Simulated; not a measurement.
# H2F4Na2, a composed functional: a self-consistent calculation at fixed positions

Program: an electronic-structure code (development build), plane waves with its own PAW datasets. The cell is disordered. It was generated, and needn't be a real material.

## Input

Lengths are in Å, energies in eV and positions fractional. Keys for the starting density, mixing and convergence are left out.

```yaml
crystal:
  lattice:
    - [5.023749, -0.08731, -0.686373]
    - [-0.848874, 4.469008, 0.10988]
    - [0.037609, -0.412227, 4.763038]
  atoms:
    - { symbol: H, position: [0.61702, 0.340767, 0.636729] }
    - { symbol: H, position: [0.733709, 0.958412, 0.682119] }
    - { symbol: F, position: [0.489584, 0.074026, 0.821667] }
    - { symbol: F, position: [0.899017, 0.325726, 0.23667] }
    - { symbol: F, position: [0.593783, 0.435887, 0.066278] }
    - { symbol: F, position: [0.526314, 0.568803, 0.415134] }
    - { symbol: Na, position: [0.281512, 0.002188, 0.287329] }
    - { symbol: Na, position: [0.103996, 0.447264, 0.771807] }
kpoints:
  mp_grid: { grid: [4, 4, 4], shift: [0.5, 0.5, 0.0] }
magnetization:
  spin_polarized: false
scf:
  occupations: { method: methfessel_paxton, width: 0.0639 }
  lower_state_search: "off"
hamiltonian:
  pseudopotentials: { kind: paw }
  xc:
    exchange: { pbe: { weight: 1.0, kappa: 0.519, mu: 0.197 } }
    correlation: { pbe: { weight: 1.0, beta: 0.0818 } }
basis:
  ecutwfc: 420
```

## Result

- Free energy: -6201.0782 eV per cell, -775.1348 eV per atom (its zero depends on the PAW datasets)
- Energy extrapolated to zero smearing: -6201.0788 eV per cell
- Valence electrons: 48
- k-points at the start of the run: 32
- Spin: not polarised

Electrons near each atom are the smooth valence density's integral over a sphere (radii in Å: H 0.66, F 0.96, Na 1.40). The spheres may overlap, only waves up to 11 Å⁻¹ are summed, and the values aren't ionic charges.

| Atom | Electrons |
|---|---|
| H 1 | 0.38 |
| H 2 | 0.41 |
| F 3 | 6.57 |
| F 4 | 6.60 |
| F 5 | 6.57 |
| F 6 | 6.55 |
| Na 7 | 8.16 |
| Na 8 | 8.15 |

Long-wave Fourier components of the smooth valence density, as its integral over the cell times exp(-iG·r), in electrons:

| h k l | d, Å | Re | Im |
|---|---|---|---|
| 1 0 0 | 4.913 | -8.92 | -2.87 |
| 0 0 1 | 4.724 | 2.13 | -5.27 |
| 0 1 0 | 4.435 | -8.11 | -11.3 |
| 1 -1 0 | 3.713 | -6.71 | -4.53 |
| 1 0 -1 | 3.675 | -2.64 | 1.59 |
| 0 1 -1 | 3.390 | -0.66 | -4.85 |
| 1 0 1 | 3.187 | 1.98 | 4.03 |
| 0 1 1 | 3.097 | -1.11 | -6.54 |
| 1 1 0 | 2.988 | -1.89 | -11.2 |
| 1 -1 -1 | 2.965 | 3.73 | 1.59 |
| 1 -1 1 | 2.876 | -12.2 | -9.38 |
| 1 1 -1 | 2.712 | 15.4 | 17.2 |
| 2 0 0 | 2.457 | 8.11 | -4.56 |
| 2 -1 0 | 2.376 | -10.7 | 14.4 |

This state isn't known to be the ground state.
